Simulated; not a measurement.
# F4Ni2, a composed functional: a self-consistent calculation at fixed positions

Program: an electronic-structure code (development build), plane waves with its own PAW datasets. The cell is strained, with displaced atoms. It was generated, and needn't be a real material.

## Input

Lengths are in Å, energies in eV and positions fractional. Keys for the starting density, mixing and convergence are left out.

```yaml
crystal:
  lattice:
    - [4.437297, -0.00479, 0.033958]
    - [-0.00479, 4.493978, 0.015502]
    - [0.02252, 0.010281, 2.973114]
  atoms:
    - { symbol: F, position: [0.346821, 0.229739, 0.944108] }
    - { symbol: F, position: [0.198867, 0.807841, 0.519775] }
    - { symbol: F, position: [0.713819, 0.685281, 0.977048] }
    - { symbol: F, position: [0.79136, 0.140882, 0.485335] }
    - { symbol: Ni, position: [0.991418, 0.99021, 0.009008], spin: 2.0 }
    - { symbol: Ni, position: [0.500655, 0.524407, 0.52088], spin: -2.0 }
kpoints:
  mp_grid: { grid: [4, 4, 6], shift: [0, 0, 0] }
magnetization:
  spin_polarized: true
scf:
  occupations: { method: fermi_dirac }
hamiltonian:
  pseudopotentials: { kind: paw }
  xc:
    exchange: pbe
    correlation: pbe
    exx: { coeff: 0.176, omega: 0.121 }
basis:
  ecutwfc: 420
```

## Result

- Free energy: -14909.7729 eV per cell, -2484.9621 eV per atom (its zero depends on the PAW datasets)
- Energy extrapolated to zero smearing: -14909.7729 eV per cell
- Valence electrons: 64
- k-points at the start of the run: 52
- Spin: collinear
- Total spin moment of the cell: about 0.0 μB

Electrons near each atom are the smooth valence density's integral over a sphere (radii in Å: F 0.96, Ni 1.38). The spheres may overlap, only waves up to 11 Å⁻¹ are summed, and the values aren't ionic charges. The spin moments are the program's own, from other spheres that don't overlap.

| Atom | Electrons | Spin moment, μB |
|---|---|---|
| F 1 | 6.79 | -0.03 |
| F 2 | 6.85 | 0.03 |
| F 3 | 6.86 | -0.04 |
| F 4 | 6.84 | 0.06 |
| Ni 5 | 18.64 | 1.65 |
| Ni 6 | 17.98 | -1.65 |

Long-wave Fourier components of the smooth valence density, as its integral over the cell times exp(-iG·r), in electrons:

| h k l | d, Å | Re | Im |
|---|---|---|---|
| 0 1 0 | 4.494 | 4.77 | 3.79 |
| 1 0 0 | 4.437 | -1.42 | 1.95 |
| 1 -1 0 | 3.161 | 29.3 | -1.82 |
| 1 1 0 | 3.154 | 28.4 | 0.80 |
| 0 0 1 | 2.973 | -0.20 | 3.85 |
| 0 1 1 | 2.487 | 17.9 | -4.41 |
| 1 0 1 | 2.487 | 19.6 | -1.88 |
| 0 1 -1 | 2.471 | 18.0 | 0.44 |
| 1 0 -1 | 2.453 | 15.9 | 4.75 |
| 0 2 0 | 2.247 | 10.6 | -7.91 |
| 2 0 0 | 2.219 | 9.76 | 2.90 |
| 1 1 1 | 2.180 | -15.1 | -0.09 |
| 1 -1 1 | 2.172 | 14.9 | -3.67 |
| 1 -1 -1 | 2.159 | 11.8 | -8.38 |

This state isn't known to be the ground state.
